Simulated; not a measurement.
# HO6CoSr2, a composed functional: a self-consistent calculation at fixed positions

Program: an electronic-structure code (development build), plane waves with its own PAW datasets. The cell is a known structure type with other elements put in, then strained and with its atoms displaced. It was generated, and needn't be a real material.

## Input

Lengths are in Å, energies in eV and positions fractional. Keys for the starting density, mixing and convergence are left out.

```yaml
crystal:
  lattice:
    - [-0.041547, 3.981367, 3.704006]
    - [3.878682, -0.233276, 3.895736]
    - [3.758195, 4.052609, -0.112789]
  atoms:
    - { symbol: H, position: [0.049985, 0.969204, 0.984879] }
    - { symbol: O, position: [0.79179, 0.167841, 0.276489] }
    - { symbol: O, position: [0.248817, 0.734955, 0.251865] }
    - { symbol: O, position: [0.237751, 0.767521, 0.784455] }
    - { symbol: O, position: [0.728205, 0.285447, 0.723269] }
    - { symbol: O, position: [0.271308, 0.26775, 0.746749] }
    - { symbol: O, position: [0.721793, 0.73763, 0.253173] }
    - { symbol: Co, position: [0.504261, 0.466006, 0.534288] }
    - { symbol: Sr, position: [0.308177, 0.241276, 0.205236] }
    - { symbol: Sr, position: [0.778196, 0.766122, 0.74333] }
kpoints:
  mp_grid: { grid: [4, 4, 4], shift: [0.5, 0.0, 0.0] }
magnetization:
  spin_polarized: false
scf:
  occupations: { method: gaussian, width: 0.2892 }
  lower_state_search: "off"
hamiltonian:
  pseudopotentials: { kind: paw }
  xc:
    exchange: { pbe: { weight: 1.0, kappa: 0.986, mu: 0.2644 } }
    correlation: pbesol
basis:
  ecutwfc: 420
```

## Result

- Free energy: -15761.2970 eV per cell, -1576.1297 eV per atom (its zero depends on the PAW datasets)
- Energy extrapolated to zero smearing: -15761.0398 eV per cell
- Valence electrons: 74
- k-points at the start of the run: 32
- Spin: not polarised

Electrons near each atom are the smooth valence density's integral over a sphere (radii in Å: H 0.66, O 0.95, Co 1.39, Sr 1.40). The spheres may overlap, only waves up to 11 Å⁻¹ are summed, and the values aren't ionic charges.

| Atom | Electrons |
|---|---|
| H 1 | 0.38 |
| O 2 | 5.44 |
| O 3 | 5.44 |
| O 4 | 5.47 |
| O 5 | 5.65 |
| O 6 | 5.64 |
| O 7 | 5.46 |
| Co 8 | 18.14 |
| Sr 9 | 8.05 |
| Sr 10 | 8.03 |

Long-wave Fourier components of the smooth valence density, as its integral over the cell times exp(-iG·r), in electrons:

| h k l | d, Å | Re | Im |
|---|---|---|---|
| 0 1 0 | 4.749 | -11.9 | -2.16 |
| 0 0 1 | 4.561 | -12.7 | 3.27 |
| 1 0 0 | 4.457 | -15.4 | 0.29 |
| 1 1 1 | 4.402 | -15.6 | 0.42 |
| 1 0 1 | 4.122 | 11.6 | -6.31 |
| 1 1 0 | 3.848 | 12.9 | 7.09 |
| 0 1 1 | 3.836 | 13.2 | -1.60 |
| 0 1 -1 | 2.925 | 11.0 | 8.06 |
| 1 -1 0 | 2.865 | 13.4 | -3.81 |
| 1 1 2 | 2.755 | 11.9 | -1.66 |
| 1 2 1 | 2.742 | 13.0 | 0.35 |
| 2 1 1 | 2.712 | 11.8 | -6.97 |
| 1 0 -1 | 2.692 | 11.1 | -2.34 |
| 1 -1 1 | 2.542 | -4.43 | 3.80 |

This state isn't known to be the ground state.
